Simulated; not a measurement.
# AsCr, PBE: a self-consistent calculation at fixed positions

Program: an electronic-structure code (development build), plane waves with its own PAW datasets. The system is an isolated atom, molecule or cluster in a periodic box.

## Input

Lengths are in Å, energies in eV and positions fractional. Keys for the starting density, mixing and convergence are left out.

```yaml
crystal:
  lattice:
    - [11.263761, 0.0, 0.0]
    - [0.0, 10.015955, 0.0]
    - [0.0, 0.0, 12.744814]
  atoms:
    - { symbol: As, position: [0.514881, 0.240624, 0.460672] }
    - { symbol: Cr, position: [0.606925, 0.404047, 0.356825] }
kpoints:
  mp_grid: { grid: [1, 1, 1], shift: [0.0, 0.0, 0.0] }
magnetization:
  spin_polarized: false
scf:
  occupations: { method: fermi_dirac }
  lower_state_search: "off"
hamiltonian:
  pseudopotentials: { kind: paw }
  xc: pbe
basis:
  ecutwfc: 420
```

## Result

- Free energy: -8226.4758 eV per cell, -4113.2379 eV per atom (its zero depends on the PAW datasets)
- Energy extrapolated to zero smearing: -8226.2682 eV per cell
- Valence electrons: 29
- k-points at the start of the run: 1
- Spin: not polarised

Electrons near each atom are the smooth valence density's integral over a sphere (radii in Å: As 1.40, Cr 1.40). The spheres may overlap, only waves up to 11 Å⁻¹ are summed, and the values aren't ionic charges.

| Atom | Electrons |
|---|---|
| As 1 | 13.74 |
| Cr 2 | 12.84 |

Long-wave Fourier components of the smooth valence density, as its integral over the cell times exp(-iG·r), in electrons:

| h k l | d, Å | Re | Im |
|---|---|---|---|
| 0 0 1 | 12.745 | -22.7 | -14.1 |
| 1 0 0 | 11.264 | -25.0 | 9.62 |
| 0 1 0 | 10.016 | -9.98 | -22.1 |
| 1 0 1 | 8.440 | 26.7 | 5.10 |
| 1 0 -1 | 8.440 | 13.5 | -17.8 |
| 0 1 1 | 7.875 | -3.41 | 26.2 |
| 0 1 -1 | 7.875 | 15.1 | 10.3 |
| 1 1 0 | 7.485 | 13.3 | 13.3 |
| 1 -1 0 | 7.485 | 1.56 | -26.0 |
| 1 1 1 | 6.454 | -5.47 | -22.6 |
| 1 1 -1 | 6.454 | -11.2 | -2.90 |
| 1 -1 1 | 6.454 | -12.9 | 18.2 |
| 1 -1 -1 | 6.454 | 12.3 | 22.8 |
| 0 0 2 | 6.372 | 9.25 | 18.6 |

This state isn't known to be the ground state.
